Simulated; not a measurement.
# DyMn, PBE: a self-consistent calculation at fixed positions

Program: an electronic-structure code (development build), plane waves with its own PAW datasets. The cell is a known structure type with other elements put in, at an estimated volume. It was generated, and needn't be a real material.

## Input

Lengths are in Å, energies in eV and positions fractional. Keys for the starting density, mixing and convergence are left out.

```yaml
crystal:
  lattice:
    - [0.0, 2.82143138, 2.82143138]
    - [2.82143138, 0.0, 2.82143138]
    - [2.82143138, 2.82143138, 0.0]
  atoms:
    - { symbol: Dy, position: [0.0, 0.0, 0.0], spin: 5.0 }
    - { symbol: Mn, position: [0.5, 0.5, 0.5], spin: -4.5 }
kpoints:
  mp_grid: { grid: [6, 6, 6], shift: [0.0, 0.0, 0.0] }
magnetization:
  spin_polarized: true
scf:
  occupations: { method: fermi_dirac }
hamiltonian:
  pseudopotentials: { kind: paw }
  xc: pbe
basis:
  ecutwfc: 420
```

## Result

- Free energy: -14502.7859 eV per cell, -7251.3930 eV per atom (its zero depends on the PAW datasets)
- Energy extrapolated to zero smearing: -14502.6669 eV per cell
- Valence electrons: 35
- k-points at the start of the run: 112 (the crystal's symmetry wasn't imposed)
- Spin: collinear
- Total spin moment of the cell: about 1.8 μB

Electrons near each atom are the smooth valence density's integral over a sphere (radii in Å: Dy 1.40, Mn 1.40). The spheres may overlap, only waves up to 11 Å⁻¹ are summed, and the values aren't ionic charges. The spin moments are the program's own, from other spheres that don't overlap.

| Atom | Electrons | Spin moment, μB |
|---|---|---|
| Dy 1 | 17.95 | 4.83 |
| Mn 2 | 14.31 | -3.19 |

Long-wave Fourier components of the smooth valence density, as its integral over the cell times exp(-iG·r), in electrons:

| h k l | d, Å | Re | Im |
|---|---|---|---|
| 0 0 1 | 3.258 | 2.41 | 0.00 |
| 0 1 0 | 3.258 | 2.41 | 0.00 |
| 1 0 0 | 3.258 | 2.41 | 0.00 |
| 1 1 1 | 3.258 | 2.40 | 0.00 |
| 0 1 1 | 2.821 | 21.9 | 0.00 |
| 1 0 1 | 2.821 | 21.9 | 0.00 |
| 1 1 0 | 2.821 | 21.9 | 0.00 |
| 0 1 -1 | 1.995 | 16.1 | 0.00 |
| 1 0 -1 | 1.995 | 16.1 | 0.00 |
| 1 1 2 | 1.995 | 16.1 | 0.00 |
| 1 2 1 | 1.995 | 16.1 | 0.00 |
| 1 -1 0 | 1.995 | 16.1 | 0.00 |
| 2 1 1 | 1.995 | 16.1 | 0.00 |
| 0 1 2 | 1.701 | 0.55 | 0.00 |

This state isn't known to be the ground state. An open f shell has many self-consistent states, and a run often ends in a higher one.
